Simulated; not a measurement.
# Ce3Au3Bi3, PBE: a self-consistent calculation at fixed positions

Program: an electronic-structure code (development build), plane waves with its own PAW datasets. The cell is a known structure type with other elements put in, at an estimated volume. It was generated, and needn't be a real material.

## Input

Lengths are in Å, energies in eV and positions fractional. Keys for the starting density, mixing and convergence are left out.

```yaml
crystal:
  lattice:
    - [3.96571597, 6.86881791, 0.0]
    - [-3.96571597, 6.86881791, 0.0]
    - [0.0, 0.0, 4.38505755]
  atoms:
    - { symbol: Ce, position: [0.585, 0.415, 0.5], spin: -0.16 }
    - { symbol: Ce, position: [0.415, 0.0, 0.5], spin: 0.16 }
    - { symbol: Ce, position: [0.0, 0.585, 0.5], spin: 0.16 }
    - { symbol: Au, position: [0.0, 0.0, 0.5], spin: 0.6 }
    - { symbol: Au, position: [0.3333, 0.3334, 0.0], spin: 0.6 }
    - { symbol: Au, position: [0.6667, 0.6666, 0.0], spin: 0.6 }
    - { symbol: Bi, position: [0.245, 0.755, 0.0], spin: 0.6 }
    - { symbol: Bi, position: [0.755, 0.0, 0.0], spin: 0.6 }
    - { symbol: Bi, position: [0.0, 0.245, 0.0], spin: 0.6 }
kpoints:
  mp_grid: { grid: [3, 3, 4], shift: [0.0, 0.0, 0.0] }
magnetization:
  spin_polarized: true
scf:
  occupations: { method: fermi_dirac }
  lower_state_search: "off"
hamiltonian:
  pseudopotentials: { kind: paw }
  xc: pbe
basis:
  ecutwfc: 420
```

## Result

- Free energy: -96369.1525 eV per cell, -10707.6836 eV per atom (its zero depends on the PAW datasets)
- Valence electrons: 138
- Spin: collinear
- Total spin moment of the cell: about 1.0 μB

Electrons near each atom are the smooth valence density's integral over a sphere (radii in Å: Ce 1.40, Au 1.40, Bi 1.40). The spheres may overlap, only waves up to 11 Å⁻¹ are summed, and the values aren't ionic charges. The spin moments are the program's own, from other spheres that don't overlap.

| Atom | Electrons | Spin moment, μB |
|---|---|---|
| Ce 1 | 9.28 | -0.92 |
| Ce 2 | 9.28 | 0.92 |
| Ce 3 | 9.28 | 0.92 |
| Au 4 | 17.95 | 0.00 |
| Au 5 | 17.87 | 0.00 |
| Au 6 | 17.87 | 0.00 |
| Bi 7 | 12.92 | -0.01 |
| Bi 8 | 12.92 | 0.00 |
| Bi 9 | 12.92 | 0.00 |

Long-wave Fourier components of the smooth valence density, as its integral over the cell times exp(-iG·r), in electrons:

| h k l | d, Å | Re | Im |
|---|---|---|---|
| 0 1 0 | 6.869 | 6.78 | 0.00 |
| 1 0 0 | 6.869 | 6.80 | 0.00 |
| 1 1 0 | 6.869 | 6.80 | 0.00 |
| 0 0 1 | 4.385 | 25.4 | 0.00 |
| 1 -1 0 | 3.966 | 25.2 | 7.00 |
| 1 2 0 | 3.966 | 25.2 | 7.01 |
| 2 1 0 | 3.966 | 25.2 | -7.01 |
| 0 1 1 | 3.696 | -12.8 | 0.00 |
| 0 1 -1 | 3.696 | -12.8 | 0.00 |
| 1 0 1 | 3.696 | -12.8 | 0.00 |
| 1 0 -1 | 3.696 | -12.8 | 0.00 |
| 1 1 1 | 3.696 | -12.7 | 0.00 |
| 1 1 -1 | 3.696 | -12.7 | 0.00 |
| 0 2 0 | 3.434 | 1.91 | 0.00 |

This state isn't known to be the ground state. An open f shell has many self-consistent states, and a run often ends in a higher one.
